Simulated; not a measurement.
# N2Ti2I, r2SCAN: a self-consistent calculation at fixed positions

Program: an electronic-structure code (development build), plane waves with its own PAW datasets. The cell is a crystal's, with a point defect. It was generated, and needn't be a real material.

## Input

Lengths are in Å, energies in eV and positions fractional. Keys for the starting density, mixing and convergence are left out.

```yaml
crystal:
  lattice:
    - [3.882539, -0.029698, 0.072516]
    - [-0.026488, 3.57638, -0.063325]
    - [0.164777, -0.161331, 9.159598]
  atoms:
    - { symbol: "N", position: [0.998382, 0.01157, 0.971715] }
    - { symbol: "N", position: [0.49156, 0.505548, 0.03069] }
    - { symbol: Ti, position: [0.99485, 0.484977, 0.078809] }
    - { symbol: Ti, position: [0.510813, 0.008621, 0.92018] }
    - { symbol: I, position: [0.484932, 0.499566, 0.686855] }
kpoints:
  mp_grid: { grid: [5, 5, 2], shift: [0.5, 0.5, 0.0] }
magnetization:
  spin_polarized: false
scf:
  occupations: { method: gaussian, width: 0.0526 }
  lower_state_search: "off"
hamiltonian:
  pseudopotentials: { kind: paw }
  xc: r2scan
basis:
  ecutwfc: 500
```

## Result

- Free energy: -13311.9182 eV per cell, -2662.3836 eV per atom (its zero depends on the PAW datasets)
- Energy extrapolated to zero smearing: -13311.9142 eV per cell
- Valence electrons: 51
- k-points at the start of the run: 26
- Spin: not polarised

Electrons near each atom are the smooth valence density's integral over a sphere (radii in Å: N 1.02, Ti 1.40, I 1.40). The spheres may overlap, only waves up to 11 Å⁻¹ are summed, and the values aren't ionic charges.

| Atom | Electrons |
|---|---|
| N 1 | 5.03 |
| N 2 | 5.03 |
| Ti 3 | 11.41 |
| Ti 4 | 11.44 |
| I 5 | 15.17 |

Long-wave Fourier components of the smooth valence density, as its integral over the cell times exp(-iG·r), in electrons:

| h k l | d, Å | Re | Im |
|---|---|---|---|
| 0 0 1 | 9.151 | 22.9 | 14.8 |
| 0 0 2 | 4.575 | 8.99 | -9.54 |
| 1 0 0 | 3.880 | -12.2 | -0.49 |
| 1 0 1 | 3.620 | 5.33 | -16.0 |
| 0 1 0 | 3.574 | -11.6 | -1.42 |
| 1 0 -1 | 3.527 | 3.63 | 17.6 |
| 0 1 -1 | 3.369 | 4.33 | 0.33 |
| 0 1 1 | 3.291 | 4.12 | -2.61 |
| 0 0 3 | 3.050 | 16.8 | -4.20 |
| 1 0 2 | 3.014 | 6.40 | -1.42 |
| 1 0 -2 | 2.908 | 8.09 | 3.28 |
| 0 1 -2 | 2.866 | 6.84 | -21.7 |
| 0 1 2 | 2.770 | 6.38 | 19.7 |
| 1 -1 0 | 2.648 | 2.28 | 1.88 |

This state isn't known to be the ground state.
